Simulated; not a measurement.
# Au5Ca, r2SCAN: a self-consistent calculation at fixed positions

Program: an electronic-structure code (development build), plane waves with its own PAW datasets. The cell is strained, with displaced atoms. It was generated, and needn't be a real material.

## Input

Lengths are in Å, energies in eV and positions fractional. Keys for the starting density, mixing and convergence are left out.

```yaml
crystal:
  lattice:
    - [-0.028085, 3.85772, 3.821263]
    - [3.879103, -0.061171, 3.854348]
    - [3.909668, 3.921371, -0.091736]
  atoms:
    - { symbol: Au, position: [0.249737, 0.253788, 0.249248] }
    - { symbol: Ca, position: [0.992052, 0.078317, 0.966247] }
    - { symbol: Au, position: [0.602939, 0.632375, 0.589865] }
    - { symbol: Au, position: [0.14391, 0.541071, 0.671823] }
    - { symbol: Au, position: [0.629529, 0.631441, 0.122306] }
    - { symbol: Au, position: [0.655724, 0.091087, 0.580388] }
kpoints:
  mp_grid: { grid: [4, 4, 4], shift: [0.5, 0.5, 0.5] }
magnetization:
  spin_polarized: false
scf:
  occupations: { method: fermi_dirac }
  lower_state_search: "off"
hamiltonian:
  pseudopotentials: { kind: paw }
  xc: r2scan
basis:
  ecutwfc: 500
```

## Result

- Free energy: -67640.7882 eV per cell, -11273.4647 eV per atom (its zero depends on the PAW datasets)
- Energy extrapolated to zero smearing: -67640.7550 eV per cell
- Valence electrons: 105
- k-points at the start of the run: 32
- Spin: not polarised

Electrons near each atom are the smooth valence density's integral over a sphere (radii in Å: Au 1.40, Ca 1.40). The spheres may overlap, only waves up to 11 Å⁻¹ are summed, and the values aren't ionic charges.

| Atom | Electrons |
|---|---|
| Au 1 | 17.73 |
| Ca 2 | 8.53 |
| Au 3 | 18.03 |
| Au 4 | 18.03 |
| Au 5 | 17.97 |
| Au 6 | 17.96 |

Long-wave Fourier components of the smooth valence density, as its integral over the cell times exp(-iG·r), in electrons:

| h k l | d, Å | Re | Im |
|---|---|---|---|
| 0 0 1 | 4.579 | -15.2 | 4.67 |
| 0 1 0 | 4.532 | -16.4 | -0.69 |
| 1 0 0 | 4.481 | -14.3 | 6.00 |
| 1 1 1 | 4.438 | -13.4 | -8.37 |
| 1 0 1 | 3.919 | 4.40 | 1.43 |
| 0 1 1 | 3.908 | -8.39 | -2.73 |
| 1 1 0 | 3.882 | -13.7 | -3.69 |
| 0 1 -1 | 2.803 | 11.1 | 2.84 |
| 1 0 -1 | 2.775 | 14.9 | -8.15 |
| 1 1 2 | 2.768 | 15.6 | -1.38 |
| 1 -1 0 | 2.767 | 18.2 | 15.9 |
| 1 2 1 | 2.734 | 14.1 | -6.49 |
| 2 1 1 | 2.715 | 16.6 | -5.43 |
| 1 0 2 | 2.385 | 6.80 | 34.4 |

This state isn't known to be the ground state.
